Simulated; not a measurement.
# NaZn4As3, RPBE: a self-consistent calculation at fixed positions

Program: an electronic-structure code (development build), plane waves with its own PAW datasets. The cell is a known structure type with other elements put in, at an estimated volume, with no exact symmetry. It was generated, and needn't be a real material.

## Input

Lengths are in Å, energies in eV and positions fractional. Keys for the starting density, mixing and convergence are left out.

```yaml
crystal:
  lattice:
    - [2.03571345, 3.69064013, -0.04907937]
    - [-2.08313435, 3.71801835, -0.08051855]
    - [0.0984007, -2.66611931, 11.62177746]
  atoms:
    - { symbol: Na, position: [0.502125, 0.503236, 0.499294] }
    - { symbol: Zn, position: [0.095904, 0.097005, 0.278908] }
    - { symbol: Zn, position: [0.918979, 0.900119, 0.724241] }
    - { symbol: Zn, position: [0.296926, 0.302975, 0.899797] }
    - { symbol: Zn, position: [0.704731, 0.687094, 0.097503] }
    - { symbol: As, position: [0.224657, 0.213685, 0.676936] }
    - { symbol: As, position: [0.771602, 0.783511, 0.321343] }
    - { symbol: As, position: [0.997814, 0.984807, 0.003778] }
kpoints:
  mp_grid: { grid: [5, 5, 2], shift: [0.0, 0.5, 0.0] }
magnetization:
  spin_polarized: false
scf:
  occupations: { method: fermi_dirac }
  lower_state_search: "off"
hamiltonian:
  pseudopotentials: { kind: paw }
  xc: rpbe
basis:
  ecutwfc: 420
```

## Result

- Free energy: -29375.0262 eV per cell, -3671.8783 eV per atom (its zero depends on the PAW datasets)
- Energy extrapolated to zero smearing: -29375.0214 eV per cell
- Valence electrons: 102
- k-points at the start of the run: 26
- Spin: not polarised

Electrons near each atom are the smooth valence density's integral over a sphere (radii in Å: Na 1.40, Zn 1.40, As 1.40). The spheres may overlap, only waves up to 11 Å⁻¹ are summed, and the values aren't ionic charges.

| Atom | Electrons |
|---|---|
| Na 1 | 8.19 |
| Zn 2 | 11.26 |
| Zn 3 | 11.24 |
| Zn 4 | 11.07 |
| Zn 5 | 11.10 |
| As 6 | 14.19 |
| As 7 | 14.20 |
| As 8 | 14.09 |

Long-wave Fourier components of the smooth valence density, as its integral over the cell times exp(-iG·r), in electrons:

| h k l | d, Å | Re | Im |
|---|---|---|---|
| 0 0 1 | 11.572 | 8.01 | -0.26 |
| 0 0 2 | 5.786 | -8.42 | -0.22 |
| 0 0 3 | 3.857 | 31.1 | -0.98 |
| 1 1 -1 | 3.695 | 16.3 | 1.29 |
| 1 1 0 | 3.596 | -10.3 | -0.09 |
| 0 1 0 | 3.588 | 17.4 | 1.21 |
| 0 1 -1 | 3.563 | -11.0 | 0.89 |
| 1 0 0 | 3.559 | 17.7 | -0.39 |
| 1 0 -1 | 3.509 | -10.6 | 0.10 |
| 1 1 -2 | 3.449 | 30.3 | 1.87 |
| 0 1 1 | 3.306 | 26.2 | 1.09 |
| 1 0 1 | 3.305 | 29.2 | 0.82 |
| 0 1 -2 | 3.248 | -17.2 | 0.96 |
| 1 1 1 | 3.221 | -15.3 | 1.73 |

This state isn't known to be the ground state.
